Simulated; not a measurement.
# Ni2Zn4, r2SCAN: a self-consistent calculation at fixed positions

Program: an electronic-structure code (development build), plane waves with its own PAW datasets. The cell is a known structure type with other elements put in, then strained and with its atoms displaced. It was generated, and needn't be a real material.

## Input

Lengths are in Å, energies in eV and positions fractional. Keys for the starting density, mixing and convergence are left out.

```yaml
crystal:
  lattice:
    - [0.004566, 3.381797, -0.013457]
    - [5.358119, -1.683664, 0.039007]
    - [0.852315, 0.019207, -4.439445]
  atoms:
    - { symbol: Ni, position: [0.158642, 0.429006, 0.673344] }
    - { symbol: Ni, position: [0.734219, 0.593467, 0.318883] }
    - { symbol: Zn, position: [0.405003, 0.830585, 0.323502] }
    - { symbol: Zn, position: [0.581456, 0.189616, 0.691458] }
    - { symbol: Zn, position: [0.150835, 0.312734, 0.190995] }
    - { symbol: Zn, position: [0.809511, 0.702772, 0.780976] }
kpoints:
  mp_grid: { grid: [6, 4, 4], shift: [0.0, 0.0, 0.0] }
magnetization:
  spin_polarized: false
scf:
  occupations: { method: methfessel_paxton, width: 0.0147 }
  lower_state_search: "off"
hamiltonian:
  pseudopotentials: { kind: paw }
  xc: r2scan
basis:
  ecutwfc: 500
```

## Result

- Free energy: -24990.6800 eV per cell, -4165.1133 eV per atom (its zero depends on the PAW datasets)
- Energy extrapolated to zero smearing: -24990.6799 eV per cell
- Valence electrons: 84
- k-points at the start of the run: 52
- Spin: not polarised

Electrons near each atom are the smooth valence density's integral over a sphere (radii in Å: Ni 1.38, Zn 1.40). The spheres may overlap, only waves up to 11 Å⁻¹ are summed, and the values aren't ionic charges.

| Atom | Electrons |
|---|---|
| Ni 1 | 18.50 |
| Ni 2 | 18.50 |
| Zn 3 | 11.89 |
| Zn 4 | 11.78 |
| Zn 5 | 11.45 |
| Zn 6 | 11.54 |

Long-wave Fourier components of the smooth valence density, as its integral over the cell times exp(-iG·r), in electrons:

| h k l | d, Å | Re | Im |
|---|---|---|---|
| 0 1 0 | 5.270 | -26.5 | 1.78 |
| 0 0 1 | 4.444 | -16.4 | 0.54 |
| 0 1 1 | 3.752 | 18.3 | -3.25 |
| 1 0 0 | 3.221 | -0.24 | 2.63 |
| 1 -1 0 | 3.219 | 4.08 | 3.59 |
| 0 1 -1 | 3.128 | -5.15 | -1.46 |
| 1 0 1 | 2.691 | 5.40 | 4.67 |
| 1 -1 -1 | 2.669 | 6.86 | 6.07 |
| 0 2 0 | 2.635 | -8.96 | 0.59 |
| 1 -1 1 | 2.549 | 3.73 | -6.00 |
| 1 0 -1 | 2.533 | 4.25 | -5.86 |
| 0 2 1 | 2.474 | -4.05 | 0.31 |
| 1 1 0 | 2.438 | -29.0 | -5.53 |
| 1 -2 0 | 2.435 | -26.9 | -10.7 |

This state isn't known to be the ground state.
